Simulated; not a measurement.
# HfO, r2SCAN: a self-consistent calculation at fixed positions

Program: an electronic-structure code (development build), plane waves with its own PAW datasets. The cell is a known structure type with other elements put in, then strained and with its atoms displaced. It was generated, and needn't be a real material.

## Input

Lengths are in Å, energies in eV and positions fractional. Keys for the starting density, mixing and convergence are left out.

```yaml
crystal:
  lattice:
    - [2.913644, 0.00624, 0.009266]
    - [0.00624, 2.881991, 0.020064]
    - [0.009266, 0.020064, 2.913168]
  atoms:
    - { symbol: Hf, position: [0.994461, 0.083572, 0.932157] }
    - { symbol: O, position: [0.416021, 0.478332, 0.58918] }
kpoints:
  mp_grid: { grid: [6, 6, 6], shift: [0.0, 0.5, 0.5] }
magnetization:
  spin_polarized: false
scf:
  occupations: { method: fermi_dirac }
  lower_state_search: "off"
hamiltonian:
  pseudopotentials: { kind: paw }
  xc: r2scan
basis:
  ecutwfc: 500
```

## Result

- Free energy: -16301.4669 eV per cell, -8150.7334 eV per atom (its zero depends on the PAW datasets)
- Energy extrapolated to zero smearing: -16301.4477 eV per cell
- Valence electrons: 32
- k-points at the start of the run: 108
- Spin: not polarised

Electrons near each atom are the smooth valence density's integral over a sphere (radii in Å: Hf 1.40, O 0.95). The spheres may overlap, only waves up to 11 Å⁻¹ are summed, and the values aren't ionic charges.

| Atom | Electrons |
|---|---|
| Hf 1 | 24.58 |
| O 2 | 5.78 |

Long-wave Fourier components of the smooth valence density, as its integral over the cell times exp(-iG·r), in electrons:

| h k l | d, Å | Re | Im |
|---|---|---|---|
| 1 0 0 | 2.914 | 13.4 | -1.62 |
| 0 0 1 | 2.913 | 11.9 | 9.45 |
| 0 1 0 | 2.882 | 10.4 | -9.14 |
| 1 0 1 | 2.067 | 14.5 | 5.52 |
| 0 1 1 | 2.063 | 15.4 | -2.55 |
| 1 0 -1 | 2.054 | 13.0 | -1.97 |
| 1 1 0 | 2.053 | 13.5 | -3.94 |
| 1 -1 0 | 2.045 | 13.5 | 7.82 |
| 0 1 -1 | 2.035 | 9.55 | -8.06 |
| 1 1 1 | 1.690 | 7.21 | -0.84 |
| 1 -1 -1 | 1.678 | 8.02 | -0.58 |
| 1 -1 1 | 1.669 | 2.96 | 8.16 |
| 1 1 -1 | 1.667 | 4.95 | -9.46 |
| 2 0 0 | 1.457 | 8.32 | 2.01 |

This state isn't known to be the ground state.
